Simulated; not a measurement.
# Rh2YbGa2, PBE: a self-consistent calculation at fixed positions

Program: an electronic-structure code (development build), plane waves with its own PAW datasets. The cell is a known structure type with other elements put in, then strained and with its atoms displaced. It was generated, and needn't be a real material.

## Input

Lengths are in Å, energies in eV and positions fractional. Keys for the starting density, mixing and convergence are left out.

```yaml
crystal:
  lattice:
    - [-0.040726, 4.157047, 0.02478]
    - [4.298385, -0.040726, -0.019618]
    - [2.151286, 2.029794, -5.046702]
  atoms:
    - { symbol: Rh, position: [0.749123, 0.250089, 0.503588] }
    - { symbol: Rh, position: [0.260923, 0.747251, 0.492702] }
    - { symbol: Yb, position: [0.004366, 0.001286, 0.006562] }
    - { symbol: Ga, position: [0.376529, 0.366455, 0.249833] }
    - { symbol: Ga, position: [0.620305, 0.615721, 0.749635] }
kpoints:
  mp_grid: { grid: [5, 5, 4], shift: [0.5, 0.0, 0.0] }
magnetization:
  spin_polarized: false
scf:
  occupations: { method: fermi_dirac }
  lower_state_search: "off"
hamiltonian:
  pseudopotentials: { kind: paw }
  xc: pbe
basis:
  ecutwfc: 420
```

## Result

- Free energy: -34170.4260 eV per cell, -6834.0852 eV per atom (its zero depends on the PAW datasets)
- Energy extrapolated to zero smearing: -34170.3416 eV per cell
- Valence electrons: 84
- k-points at the start of the run: 51
- Spin: not polarised

Electrons near each atom are the smooth valence density's integral over a sphere (radii in Å: Rh 1.40, Yb 1.40, Ga 1.40). The spheres may overlap, only waves up to 11 Å⁻¹ are summed, and the values aren't ionic charges.

| Atom | Electrons |
|---|---|
| Rh 1 | 16.40 |
| Rh 2 | 16.41 |
| Yb 3 | 21.97 |
| Ga 4 | 12.50 |
| Ga 5 | 12.48 |

Long-wave Fourier components of the smooth valence density, as its integral over the cell times exp(-iG·r), in electrons:

| h k l | d, Å | Re | Im |
|---|---|---|---|
| 0 0 1 | 5.049 | -8.27 | -1.18 |
| 0 1 1 | 3.967 | 5.35 | -1.75 |
| 0 1 0 | 3.942 | 3.93 | -0.98 |
| 1 0 0 | 3.859 | 2.89 | -0.63 |
| 1 0 1 | 3.828 | 4.44 | -1.44 |
| 1 -1 0 | 3.017 | 13.2 | -0.30 |
| 1 1 1 | 2.959 | 13.0 | 0.23 |
| 0 1 2 | 2.661 | 25.6 | -0.71 |
| 0 1 -1 | 2.639 | 26.5 | 1.15 |
| 1 0 -1 | 2.631 | 28.1 | 0.24 |
| 1 -1 -1 | 2.606 | 33.9 | -0.65 |
| 1 0 2 | 2.601 | 27.5 | -1.49 |
| 1 -1 1 | 2.573 | 33.0 | -1.40 |
| 1 1 0 | 2.555 | 33.5 | -0.94 |

This state isn't known to be the ground state.
